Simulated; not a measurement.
# ReSb, PBE: a self-consistent calculation at fixed positions

Program: an electronic-structure code (development build), plane waves with its own PAW datasets. The cell is a known structure type with other elements put in, then strained and with its atoms displaced. It was generated, and needn't be a real material.

## Input

Lengths are in Å, energies in eV and positions fractional. Keys for the starting density, mixing and convergence are left out.

```yaml
crystal:
  lattice:
    - [0.044635, 2.765573, 2.802484]
    - [2.805987, -0.004972, 2.852092]
    - [2.779944, 2.789138, 0.021071]
  atoms:
    - { symbol: Re, position: [0.000477, 0.019591, 0.975481] }
    - { symbol: Sb, position: [0.526929, 0.49815, 0.492427] }
kpoints:
  mp_grid: { grid: [6, 6, 6], shift: [0.0, 0.0, 0.5] }
magnetization:
  spin_polarized: false
scf:
  occupations: { method: gaussian, width: 0.0294 }
  lower_state_search: "off"
hamiltonian:
  pseudopotentials: { kind: paw }
  xc: pbe
basis:
  ecutwfc: 420
```

## Result

- Free energy: -17349.7920 eV per cell, -8674.8960 eV per atom (its zero depends on the PAW datasets)
- Energy extrapolated to zero smearing: -17349.7908 eV per cell
- Valence electrons: 30
- k-points at the start of the run: 108
- Spin: not polarised

Electrons near each atom are the smooth valence density's integral over a sphere (radii in Å: Re 1.40, Sb 1.40). The spheres may overlap, only waves up to 11 Å⁻¹ are summed, and the values aren't ionic charges.

| Atom | Electrons |
|---|---|
| Re 1 | 13.51 |
| Sb 2 | 13.27 |

Long-wave Fourier components of the smooth valence density, as its integral over the cell times exp(-iG·r), in electrons:

| h k l | d, Å | Re | Im |
|---|---|---|---|
| 0 1 0 | 3.251 | -0.58 | -1.24 |
| 1 1 1 | 3.244 | -0.46 | 1.31 |
| 0 0 1 | 3.211 | -0.62 | 0.94 |
| 1 0 0 | 3.175 | -0.38 | 1.57 |
| 1 1 0 | 2.816 | 15.8 | -2.27 |
| 1 0 1 | 2.780 | 15.6 | 0.15 |
| 0 1 1 | 2.770 | 15.7 | 0.72 |
| 1 2 1 | 2.000 | 10.4 | -1.01 |
| 0 1 -1 | 1.988 | 10.1 | -1.44 |
| 1 1 2 | 1.969 | 10.1 | 0.44 |
| 2 1 1 | 1.968 | 9.97 | -1.47 |
| 1 -1 0 | 1.955 | 9.96 | -0.50 |
| 1 0 -1 | 1.950 | 9.88 | -1.91 |
| 1 2 0 | 1.709 | -1.58 | -0.14 |

This state isn't known to be the ground state.
